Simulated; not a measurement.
# Cu2Ti2S4, r2SCAN: a self-consistent calculation at fixed positions

Program: an electronic-structure code (development build), plane waves with its own PAW datasets. The cell is a known structure type with other elements put in, at an estimated volume. It was generated, and needn't be a real material.

## Input

Lengths are in Å, energies in eV and positions fractional. Keys for the starting density, mixing and convergence are left out.

```yaml
crystal:
  lattice:
    - [0.0, 5.37615822, 0.0]
    - [5.37615822, 0.0, 0.0]
    - [2.68807911, 2.68807911, -5.26366771]
  atoms:
    - { symbol: Cu, position: [0.0, 0.0, 0.0] }
    - { symbol: Cu, position: [0.75, 0.25, 0.5] }
    - { symbol: Ti, position: [0.5, 0.5, 0.0] }
    - { symbol: Ti, position: [0.25, 0.75, 0.5] }
    - { symbol: S, position: [0.375, 0.393, 0.75] }
    - { symbol: S, position: [0.607, 0.125, 0.25] }
    - { symbol: S, position: [0.875, 0.857, 0.75] }
    - { symbol: S, position: [0.143, 0.625, 0.25] }
kpoints:
  mp_grid: { grid: [4, 4, 4], shift: [0.0, 0.0, 0.0] }
magnetization:
  spin_polarized: false
scf:
  occupations: { method: fermi_dirac, width: 0.0524 }
  lower_state_search: "off"
hamiltonian:
  pseudopotentials: { kind: paw }
  xc: r2scan
basis:
  ecutwfc: 500
```

## Result

- Free energy: -21901.5713 eV per cell, -2737.6964 eV per atom (its zero depends on the PAW datasets)
- Energy extrapolated to zero smearing: -21901.5352 eV per cell
- Valence electrons: 86
- k-points at the start of the run: 13
- Spin: not polarised

Electrons near each atom are the smooth valence density's integral over a sphere (radii in Å: Cu 1.40, Ti 1.40, S 1.32). The spheres may overlap, only waves up to 11 Å⁻¹ are summed, and the values aren't ionic charges.

| Atom | Electrons |
|---|---|
| Cu 1 | 18.56 |
| Cu 2 | 18.56 |
| Ti 3 | 11.32 |
| Ti 4 | 11.32 |
| S 5 | 5.61 |
| S 6 | 5.61 |
| S 7 | 5.61 |
| S 8 | 5.61 |

Long-wave Fourier components of the smooth valence density, as its integral over the cell times exp(-iG·r), in electrons:

| h k l | d, Å | Re | Im |
|---|---|---|---|
| 0 1 0 | 4.788 | 6.68 | -6.68 |
| 0 1 1 | 4.788 | 6.68 | 6.68 |
| 1 0 0 | 4.788 | 6.68 | 6.68 |
| 1 0 1 | 4.788 | 6.68 | -6.68 |
| 1 1 0 | 3.082 | 44.3 | 11.1 |
| 1 1 2 | 3.082 | 44.3 | -11.1 |
| 1 -1 1 | 3.082 | 44.3 | 11.1 |
| 1 -1 -1 | 3.082 | 44.3 | -11.1 |
| 0 1 2 | 2.938 | 7.72 | -7.72 |
| 0 1 -1 | 2.938 | 7.72 | 7.72 |
| 1 0 2 | 2.938 | 7.72 | 7.72 |
| 1 0 -1 | 2.938 | 7.72 | -7.72 |
| 0 2 1 | 2.688 | 32.6 | 0.00 |
| 2 0 1 | 2.688 | 32.6 | 0.00 |

This state isn't known to be the ground state.
